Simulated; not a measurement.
# O4Bi2Al2, PBE: a self-consistent calculation at fixed positions

Program: an electronic-structure code (development build), plane waves with its own PAW datasets. The cell is a known structure type with other elements put in, then strained and with its atoms displaced. It was generated, and needn't be a real material.

## Input

Lengths are in Å, energies in eV and positions fractional. Keys for the starting density, mixing and convergence are left out.

```yaml
crystal:
  lattice:
    - [2.674159, 4.791396, 0.049127]
    - [-2.688297, 4.799558, 0.078256]
    - [-2.708614, 1.665765, 4.454777]
  atoms:
    - { symbol: O, position: [0.52756, 0.471206, 0.054426] }
    - { symbol: O, position: [0.994205, 0.497572, 0.984285] }
    - { symbol: O, position: [0.543198, 0.980236, 0.024346] }
    - { symbol: O, position: [0.483458, 0.006755, 0.509025] }
    - { symbol: Bi, position: [0.1038, 0.792513, 0.371459] }
    - { symbol: Bi, position: [0.852072, 0.257967, 0.617466] }
    - { symbol: Al, position: [0.365802, 0.301275, 0.109472] }
    - { symbol: Al, position: [0.637671, 0.753599, 0.834892] }
kpoints:
  mp_grid: { grid: [4, 5, 4], shift: [0.0, 0.0, 0.0] }
magnetization:
  spin_polarized: false
scf:
  occupations: { method: fermi_dirac }
  lower_state_search: "off"
hamiltonian:
  pseudopotentials: { kind: paw }
  xc: pbe
basis:
  ecutwfc: 420
```

## Result

- Free energy: -28138.7407 eV per cell, -3517.3426 eV per atom (its zero depends on the PAW datasets)
- Energy extrapolated to zero smearing: -28138.7051 eV per cell
- Valence electrons: 60
- k-points at the start of the run: 42
- Spin: not polarised

Electrons near each atom are the smooth valence density's integral over a sphere (radii in Å: O 0.95, Bi 1.40, Al 1.40). The spheres may overlap, only waves up to 11 Å⁻¹ are summed, and the values aren't ionic charges.

| Atom | Electrons |
|---|---|
| O 1 | 5.92 |
| O 2 | 5.93 |
| O 3 | 5.70 |
| O 4 | 5.97 |
| Bi 5 | 12.63 |
| Bi 6 | 12.63 |
| Al 7 | 5.65 |
| Al 8 | 6.27 |

Long-wave Fourier components of the smooth valence density, as its integral over the cell times exp(-iG·r), in electrons:

| h k l | d, Å | Re | Im |
|---|---|---|---|
| 1 1 0 | 4.469 | 4.46 | 0.20 |
| 0 1 1 | 4.450 | 0.26 | -1.01 |
| 0 0 1 | 4.418 | -3.31 | -1.99 |
| 1 0 0 | 4.414 | 2.72 | 4.10 |
| 1 1 1 | 3.936 | -2.16 | -0.97 |
| 1 0 -1 | 3.813 | 0.21 | 0.18 |
| 0 1 0 | 3.785 | 1.85 | -0.85 |
| 1 2 1 | 2.749 | 14.4 | -0.15 |
| 2 1 0 | 2.742 | 14.2 | 0.80 |
| 0 1 2 | 2.735 | -14.0 | 0.81 |
| 1 0 1 | 2.708 | -13.3 | 2.11 |
| 1 1 -1 | 2.691 | -14.6 | 3.15 |
| 1 -1 -1 | 2.681 | 13.8 | 5.64 |
| 2 2 1 | 2.370 | 12.7 | -2.25 |

This state isn't known to be the ground state.
